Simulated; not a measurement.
# B2Pd3Yb, BLYP with spin-orbit coupling: a self-consistent calculation at fixed positions

Program: an electronic-structure code (development build), plane waves with its own PAW datasets. The cell is a known structure type with other elements put in, at an estimated volume. It was generated, and needn't be a real material.

## Input

Lengths are in Å, energies in eV and positions fractional. Keys for the starting density, mixing and convergence are left out.

```yaml
crystal:
  lattice:
    - [2.669159, 4.623116, 0.0]
    - [-2.669159, 4.623116, 0.0]
    - [0.0, 0.0, 2.994856]
  atoms:
    - { symbol: B, position: [0.3333, 0.3334, 0.0] }
    - { symbol: B, position: [0.6666, 0.6667, 0.0] }
    - { symbol: Pd, position: [0.5, 0.5, 0.5], spin: 1, spin_axis: [0.5, 0.86603, 0.0] }
    - { symbol: Pd, position: [0.5, 0.0, 0.5], spin: 1, spin_axis: [0.5, 0.86603, 0.0] }
    - { symbol: Pd, position: [0.0, 0.5, 0.5], spin: 1, spin_axis: [0.5, 0.86603, 0.0] }
    - { symbol: Yb, position: [0.0, 0.0, 0.0], spin: 1, spin_axis: [0.5, 0.86603, 0.0] }
kpoints:
  mp_grid: { grid: [4, 4, 6], shift: [0.0, 0.0, 0.0] }
magnetization:
  noncollinear: true
  spin_orbit: true
scf:
  occupations: { method: gaussian, width: 0.0828 }
hamiltonian:
  pseudopotentials: { kind: paw_fr }
  xc: blyp
basis:
  ecutwfc: 420
```

## Result

- Free energy: -35116.2870 eV per cell, -5852.7145 eV per atom (its zero depends on the PAW datasets)
- Energy extrapolated to zero smearing: -35116.2754 eV per cell
- Valence electrons: 84
- k-points at the start of the run: 60
- Spin: spinor wavefunctions
- Total spin moment of the cell: about (0.0, 0.1, 0.0) μB

Electrons near each atom are the smooth valence density's integral over a sphere (radii in Å: B 1.15, Pd 1.40, Yb 1.40). The spheres may overlap, only waves up to 11 Å⁻¹ are summed, and the values aren't ionic charges. The spin moments are the program's own, under a smooth weight round each atom that overlaps its neighbours', so an atom can show some of a neighbour's spin and they needn't add up to the total.

| Atom | Electrons | Spin moment (x, y, z), μB |
|---|---|---|
| B 1 | 3.19 | 0.00, 0.00, 0.00 |
| B 2 | 3.19 | 0.00, 0.00, 0.00 |
| Pd 3 | 17.94 | 0.00, 0.00, 0.00 |
| Pd 4 | 17.94 | 0.00, 0.00, 0.00 |
| Pd 5 | 17.94 | 0.00, 0.00, 0.00 |
| Yb 6 | 22.21 | 0.02, 0.04, 0.00 |

Long-wave Fourier components of the smooth valence density, as its integral over the cell times exp(-iG·r), in electrons:

| h k l | d, Å | Re | Im |
|---|---|---|---|
| 0 1 0 | 4.623 | 2.99 | 0.00 |
| 1 0 0 | 4.623 | 2.99 | 0.00 |
| 1 1 0 | 4.623 | 2.99 | 0.00 |
| 0 0 1 | 2.995 | -15.6 | 0.00 |
| 1 -1 0 | 2.669 | 6.87 | 0.00 |
| 1 2 0 | 2.669 | 6.87 | 0.00 |
| 2 1 0 | 2.669 | 6.87 | 0.00 |
| 0 1 1 | 2.514 | 23.5 | 0.00 |
| 0 1 -1 | 2.514 | 23.5 | 0.00 |
| 1 0 1 | 2.514 | 23.5 | 0.00 |
| 1 0 -1 | 2.514 | 23.5 | 0.00 |
| 1 1 1 | 2.514 | 23.5 | 0.00 |
| 1 1 -1 | 2.514 | 23.5 | 0.00 |
| 0 2 0 | 2.312 | 39.8 | 0.00 |

This state isn't known to be the ground state.
